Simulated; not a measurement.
# Cr2As2, PBE +U: a self-consistent calculation at fixed positions

Program: an electronic-structure code (development build), plane waves with its own PAW datasets. The cell is a known structure type with other elements put in, at an estimated volume. It was generated, and needn't be a real material.

## Input

Lengths are in Å, energies in eV and positions fractional. Keys for the starting density, mixing and convergence are left out.

```yaml
crystal:
  lattice:
    - [5.21812461, 2.6090623, 2.6090623]
    - [2.6090623, 5.21812461, 2.6090623]
    - [2.6090623, 2.6090623, 5.21812461]
  atoms:
    - { symbol: Cr, position: [0.0, 0.0, 0.0], spin: 3.0 }
    - { symbol: Cr, position: [0.5, 0.5, 0.5], spin: 3.0 }
    - { symbol: As, position: [0.25, 0.25, 0.25] }
    - { symbol: As, position: [0.75, 0.75, 0.75] }
kpoints:
  mp_grid: { grid: [6, 6, 6], shift: [0.0, 0.0, 0.0] }
magnetization:
  spin_polarized: true
scf:
  occupations: { method: fermi_dirac, width: 0.0295 }
hamiltonian:
  pseudopotentials: { kind: paw }
  xc: pbe
  hubbard:
    projectors: all-electron-ortho-atomic
    sites: [{ species: Cr, l: d, u_eff: 2.75 }]
basis:
  ecutwfc: 420
```

## Result

- Free energy: -16464.5678 eV per cell, -4116.1420 eV per atom (its zero depends on the PAW datasets)
- Energy extrapolated to zero smearing: -16464.5647 eV per cell
- Valence electrons: 58
- k-points at the start of the run: 32
- Spin: collinear
- Total spin moment of the cell: about 6.3 μB

Electrons near each atom are the smooth valence density's integral over a sphere (radii in Å: Cr 1.40, As 1.40). The spheres may overlap, only waves up to 11 Å⁻¹ are summed, and the values aren't ionic charges. The spin moments are the program's own, from other spheres that don't overlap.

| Atom | Electrons | Spin moment, μB |
|---|---|---|
| Cr 1 | 13.14 | 3.29 |
| Cr 2 | 13.14 | 3.29 |
| As 3 | 14.23 | -0.31 |
| As 4 | 14.23 | -0.31 |

Long-wave Fourier components of the smooth valence density, as the integral over the cell of the density times exp(-iG·r), in electrons:

| h k l | d, Å | Re | Im |
|---|---|---|---|
| 0 1 1 | 3.013 | -1.41 | 0.00 |
| 1 0 1 | 3.013 | -1.41 | 0.00 |
| 1 1 0 | 3.013 | -1.41 | 0.00 |
| 2 2 2 | 3.013 | -1.41 | 0.00 |
| 1 1 2 | 2.609 | 35.1 | 0.00 |
| 1 2 1 | 2.609 | 35.1 | 0.00 |
| 2 1 1 | 2.609 | 35.1 | 0.00 |
| 0 1 -1 | 1.845 | 25.3 | 0.00 |
| 1 0 -1 | 1.845 | 25.3 | 0.00 |
| 1 -1 0 | 1.845 | 25.3 | 0.00 |
| 2 3 3 | 1.845 | 25.3 | 0.00 |
| 3 3 2 | 1.845 | 25.3 | 0.00 |
| 3 2 3 | 1.845 | 25.3 | 0.00 |
| 0 0 2 | 1.573 | -0.96 | 0.00 |

This state isn't known to be the ground state.
